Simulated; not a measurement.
# Al2Ir2, a composed functional: a self-consistent calculation at fixed positions

Program: an electronic-structure code (development build), plane waves with its own PAW datasets. The cell is a known structure type with other elements put in, at an estimated volume. It was generated, and needn't be a real material.

## Input

Lengths are in Å, energies in eV and positions fractional. Keys for the starting density, mixing and convergence are left out.

```yaml
crystal:
  lattice:
    - [2.807793, 0.0, 0.0]
    - [-1.403896, 2.431632, 0.0]
    - [-1.403896, 0.810544, 8.456396]
  atoms:
    - { symbol: Al, position: [0.37457, 0.62543, 0.12371] }
    - { symbol: Al, position: [0.62543, 0.37457, 0.87629] }
    - { symbol: Ir, position: [0.8782, 0.1218, 0.6346] }
    - { symbol: Ir, position: [0.1218, 0.8782, 0.3654] }
kpoints:
  mp_grid: { grid: [7, 7, 2], shift: [0.0, 0.0, 0.0] }
magnetization:
  spin_polarized: false
scf:
  occupations: { method: fermi_dirac, width: 0.0943 }
  lower_state_search: "off"
hamiltonian:
  pseudopotentials: { kind: paw }
  xc: { exchange: { pbe: 0.57, rpbe: 0.43 }, correlation: pbe }
basis:
  ecutwfc: 420
```

## Result

- Free energy: -24960.8628 eV per cell, -6240.2157 eV per atom (its zero depends on the PAW datasets)
- Energy extrapolated to zero smearing: -24960.8203 eV per cell
- Valence electrons: 40
- k-points at the start of the run: 32
- Spin: not polarised

Electrons near each atom are the smooth valence density's integral over a sphere (radii in Å: Al 1.40, Ir 1.40). The spheres may overlap, only waves up to 11 Å⁻¹ are summed, and the values aren't ionic charges.

| Atom | Electrons |
|---|---|
| Al 1 | 2.53 |
| Al 2 | 2.53 |
| Ir 3 | 16.07 |
| Ir 4 | 16.07 |

Long-wave Fourier components of the smooth valence density, as its integral over the cell times exp(-iG·r), in electrons:

| h k l | d, Å | Re | Im |
|---|---|---|---|
| 0 0 1 | 8.456 | -17.4 | 0.00 |
| 0 0 2 | 4.228 | -3.13 | 0.00 |
| 0 0 3 | 2.819 | 14.8 | 0.00 |
| 0 1 0 | 2.421 | 11.0 | 0.00 |
| 1 0 0 | 2.421 | 11.0 | 0.00 |
| 1 -1 -1 | 2.421 | 11.0 | 0.00 |
| 0 1 1 | 2.388 | 0.64 | 0.00 |
| 1 -1 0 | 2.388 | 0.64 | 0.00 |
| 1 0 -1 | 2.388 | 0.64 | 0.00 |
| 0 1 -1 | 2.271 | -14.0 | 0.00 |
| 1 -1 -2 | 2.271 | -14.0 | 0.00 |
| 1 0 1 | 2.271 | -14.0 | 0.00 |
| 0 1 2 | 2.193 | -10.4 | 0.00 |
| 1 0 -2 | 2.193 | -10.4 | 0.00 |

This state isn't known to be the ground state.
